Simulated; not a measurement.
# Ni2N2, PBEsol: a self-consistent calculation at fixed positions

Program: an electronic-structure code (development build), plane waves with its own PAW datasets. The cell is a known structure type with other elements put in, at an estimated volume. It was generated, and needn't be a real material.

## Input

Lengths are in Å, energies in eV and positions fractional. Keys for the starting density, mixing and convergence are left out.

```yaml
crystal:
  lattice:
    - [2.91870588, 0.0, 0.0]
    - [-1.45935243, 2.52767677, 0.0]
    - [0.0, 0.0, 4.75344098]
  atoms:
    - { symbol: Ni, position: [0.6667, 0.3333, 0.5912], spin: 2, spin_axis: [1.0, 0.0, 0.0] }
    - { symbol: Ni, position: [0.3334, 0.6667, 0.0912], spin: 2, spin_axis: [1.0, 0.0, 0.0] }
    - { symbol: "N", position: [0.6667, 0.3333, 0.9688] }
    - { symbol: "N", position: [0.3334, 0.6667, 0.4688] }
kpoints:
  mp_grid: { grid: [7, 7, 4], shift: [0.0, 0.0, 0.0] }
magnetization:
  noncollinear: true
  spin_orbit: false
  spin_spiral: { q: [0.142857, 0.0, 0.0] }
scf:
  occupations: { method: fermi_dirac }
hamiltonian:
  pseudopotentials: { kind: paw }
  xc: pbesol
basis:
  ecutwfc: 420
```

## Result

- Free energy: -12365.1227 eV per cell, -3091.2807 eV per atom (its zero depends on the PAW datasets)
- Energy extrapolated to zero smearing: -12365.0834 eV per cell
- Valence electrons: 46
- k-points at the start of the run: 99
- Spin: spinor wavefunctions, with every site's spin moment under 0.01 μB

Electrons near each atom are the smooth valence density's integral over a sphere (radii in Å: Ni 1.38, N 1.02). The spheres may overlap, only waves up to 11 Å⁻¹ are summed, and the values aren't ionic charges.

| Atom | Electrons |
|---|---|
| Ni 1 | 19.29 |
| Ni 2 | 19.29 |
| N 3 | 5.21 |
| N 4 | 5.21 |

Long-wave Fourier components of the smooth valence density, as its integral over the cell times exp(-iG·r), in electrons:

| h k l | d, Å | Re | Im |
|---|---|---|---|
| 0 1 0 | 2.528 | -15.2 | 0.00 |
| 1 0 0 | 2.528 | -15.2 | 0.00 |
| 1 -1 0 | 2.528 | -15.2 | 0.00 |
| 0 0 2 | 2.377 | 14.7 | -19.6 |
| 0 1 1 | 2.232 | 11.5 | 12.4 |
| 0 1 -1 | 2.232 | -11.5 | 12.4 |
| 1 0 1 | 2.232 | -11.5 | -12.4 |
| 1 0 -1 | 2.232 | 11.5 | -12.4 |
| 1 -1 1 | 2.232 | 11.5 | 12.4 |
| 1 -1 -1 | 2.232 | -11.5 | 12.4 |
| 0 1 2 | 1.732 | -5.16 | 7.76 |
| 0 1 -2 | 1.732 | -5.16 | -7.76 |
| 1 0 2 | 1.732 | -5.16 | 7.76 |
| 1 0 -2 | 1.732 | -5.17 | -7.76 |

This state isn't known to be the ground state.
